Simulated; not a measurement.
# Rb2Cl6Pb, r2SCAN: a self-consistent calculation at fixed positions

Program: an electronic-structure code (development build), plane waves with its own PAW datasets. The cell is a slab in vacuum. It was generated, and needn't be a real material.

## Input

Lengths are in Å, energies in eV and positions fractional. Keys for the starting density, mixing and convergence are left out.

```yaml
crystal:
  lattice:
    - [7.101341, 0.0, 0.0]
    - [3.550423, -6.376315, 0.0]
    - [0.0, 0.0, 19.86417957]
  atoms:
    - { symbol: Rb, position: [0.517713, 0.505257, 0.57057987] }
    - { symbol: Rb, position: [0.840088, 0.838109, 0.43517803] }
    - { symbol: Cl, position: [0.018781, 0.506652, 0.57124259] }
    - { symbol: Cl, position: [0.342054, 0.32922, 0.43227194] }
    - { symbol: Cl, position: [0.341175, 0.850221, 0.43294439] }
    - { symbol: Cl, position: [0.024485, 0.023748, 0.56634914] }
    - { symbol: Cl, position: [0.496373, 0.011734, 0.57209408] }
    - { symbol: Cl, position: [0.855166, 0.319087, 0.42790592] }
    - { symbol: Pb, position: [0.189025, 0.173601, 0.4982079] }
kpoints:
  mp_grid: { grid: [3, 3, 1], shift: [0.0, 0.0, 0.0] }
magnetization:
  spin_polarized: false
scf:
  occupations: { method: gaussian, width: 0.1049 }
  lower_state_search: "off"
hamiltonian:
  pseudopotentials: { kind: paw }
  xc: r2scan
efield:
  axis: 3
  dipole_correction: true
basis:
  ecutwfc: 500
```

## Result

- Free energy: -24990.9379 eV per cell, -2776.7709 eV per atom (its zero depends on the PAW datasets)
- Energy extrapolated to zero smearing: -24990.9379 eV per cell
- Valence electrons: 74
- k-points at the start of the run: 5
- Spin: not polarised

Electrons near each atom are the smooth valence density's integral over a sphere (radii in Å: Rb 1.40, Cl 1.28, Pb 1.40). The spheres may overlap, only waves up to 11 Å⁻¹ are summed, and the values aren't ionic charges.

| Atom | Electrons |
|---|---|
| Rb 1 | 7.43 |
| Rb 2 | 7.44 |
| Cl 3 | 6.22 |
| Cl 4 | 6.29 |
| Cl 5 | 6.26 |
| Cl 6 | 6.28 |
| Cl 7 | 6.26 |
| Cl 8 | 6.23 |
| Pb 9 | 12.20 |

Long-wave Fourier components of the smooth valence density, as its integral over the cell times exp(-iG·r), in electrons:

| h k l | d, Å | Re | Im |
|---|---|---|---|
| 0 0 1 | 19.864 | -67.2 | 0.25 |
| 0 0 2 | 9.932 | 49.3 | -0.27 |
| 0 0 3 | 6.621 | -25.7 | -0.05 |
| 0 1 0 | 6.376 | 6.14 | -11.1 |
| 1 0 0 | 6.204 | 4.22 | -11.1 |
| 1 1 0 | 6.204 | -7.79 | -9.76 |
| 0 1 1 | 6.071 | -6.08 | 9.48 |
| 0 1 -1 | 6.071 | -6.08 | 11.9 |
| 1 0 1 | 5.922 | -3.65 | 9.86 |
| 1 0 -1 | 5.922 | -4.77 | 11.9 |
| 1 1 1 | 5.922 | 8.06 | 9.79 |
| 1 1 -1 | 5.922 | 7.10 | 9.00 |
| 0 1 2 | 5.366 | 5.81 | -7.51 |
| 0 1 -2 | 5.366 | 5.99 | -11.9 |

This state isn't known to be the ground state.
